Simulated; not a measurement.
# Co2C2O6, PBE: a self-consistent calculation at fixed positions

Program: an electronic-structure code (development build), plane waves with its own PAW datasets. The cell is strained, with displaced atoms. It was generated, and needn't be a real material.

## Input

Lengths are in Å, energies in eV and positions fractional. Keys for the starting density, mixing and convergence are left out.

```yaml
crystal:
  lattice:
    - [4.538675, 0.012899, 0.025994]
    - [-2.258167, 3.876145, -0.016541]
    - [0.020364, -2.592771, 4.973566]
  atoms:
    - { symbol: Co, position: [0.002085, 0.003123, 0.004969] }
    - { symbol: Co, position: [0.506612, 0.999657, 0.495432] }
    - { symbol: C, position: [0.252851, 0.502722, 0.749336] }
    - { symbol: C, position: [0.75029, 0.484334, 0.245538] }
    - { symbol: O, position: [0.532495, 0.50662, 0.758891] }
    - { symbol: O, position: [0.243515, 0.778409, 0.754067] }
    - { symbol: O, position: [0.969082, 0.220308, 0.747195] }
    - { symbol: O, position: [0.465559, 0.495269, 0.248467] }
    - { symbol: O, position: [0.750444, 0.229346, 0.26283] }
    - { symbol: O, position: [0.02905, 0.766412, 0.255733] }
kpoints:
  mp_grid: { grid: [5, 5, 4], shift: [0.0, 0.0, 0.5] }
magnetization:
  spin_polarized: false
scf:
  occupations: { method: fermi_dirac }
  lower_state_search: "off"
hamiltonian:
  pseudopotentials: { kind: paw }
  xc: pbe
basis:
  ecutwfc: 420
```

## Result

- Free energy: -14152.8193 eV per cell, -1415.2819 eV per atom (its zero depends on the PAW datasets)
- Energy extrapolated to zero smearing: -14152.6766 eV per cell
- Valence electrons: 78
- k-points at the start of the run: 50
- Spin: not polarised

Electrons near each atom are the smooth valence density's integral over a sphere (radii in Å: Co 1.39, C 1.06, O 0.95). The spheres may overlap, only waves up to 11 Å⁻¹ are summed, and the values aren't ionic charges.

| Atom | Electrons |
|---|---|
| Co 1 | 16.72 |
| Co 2 | 16.79 |
| C 3 | 6.30 |
| C 4 | 6.49 |
| O 5 | 6.01 |
| O 6 | 6.03 |
| O 7 | 6.00 |
| O 8 | 5.94 |
| O 9 | 6.15 |
| O 10 | 6.04 |

Long-wave Fourier components of the smooth valence density, as the integral over the cell of the density times exp(-iG·r), in electrons:

| h k l | d, Å | Re | Im |
|---|---|---|---|
| 0 0 1 | 4.971 | -0.16 | -0.87 |
| 1 0 0 | 3.807 | 0.24 | 0.39 |
| 1 -1 0 | 3.771 | -0.63 | 0.41 |
| 0 1 -1 | 3.759 | 0.15 | 0.29 |
| 1 -1 1 | 3.477 | 16.4 | 0.01 |
| 1 0 -1 | 3.463 | 15.7 | -1.20 |
| 0 1 0 | 3.441 | 15.3 | -0.33 |
| 1 0 1 | 2.716 | 31.8 | -0.92 |
| 0 1 -2 | 2.692 | 32.9 | 0.03 |
| 1 -1 -1 | 2.683 | 32.9 | -1.02 |
| 0 0 2 | 2.486 | -3.75 | 1.16 |
| 1 -1 2 | 2.383 | 0.83 | -1.01 |
| 1 0 -2 | 2.365 | 0.20 | 1.85 |
| 0 1 1 | 2.363 | -0.77 | -0.09 |

This state isn't known to be the ground state. Spin polarisation was switched off, and a magnetic state may lie much lower.
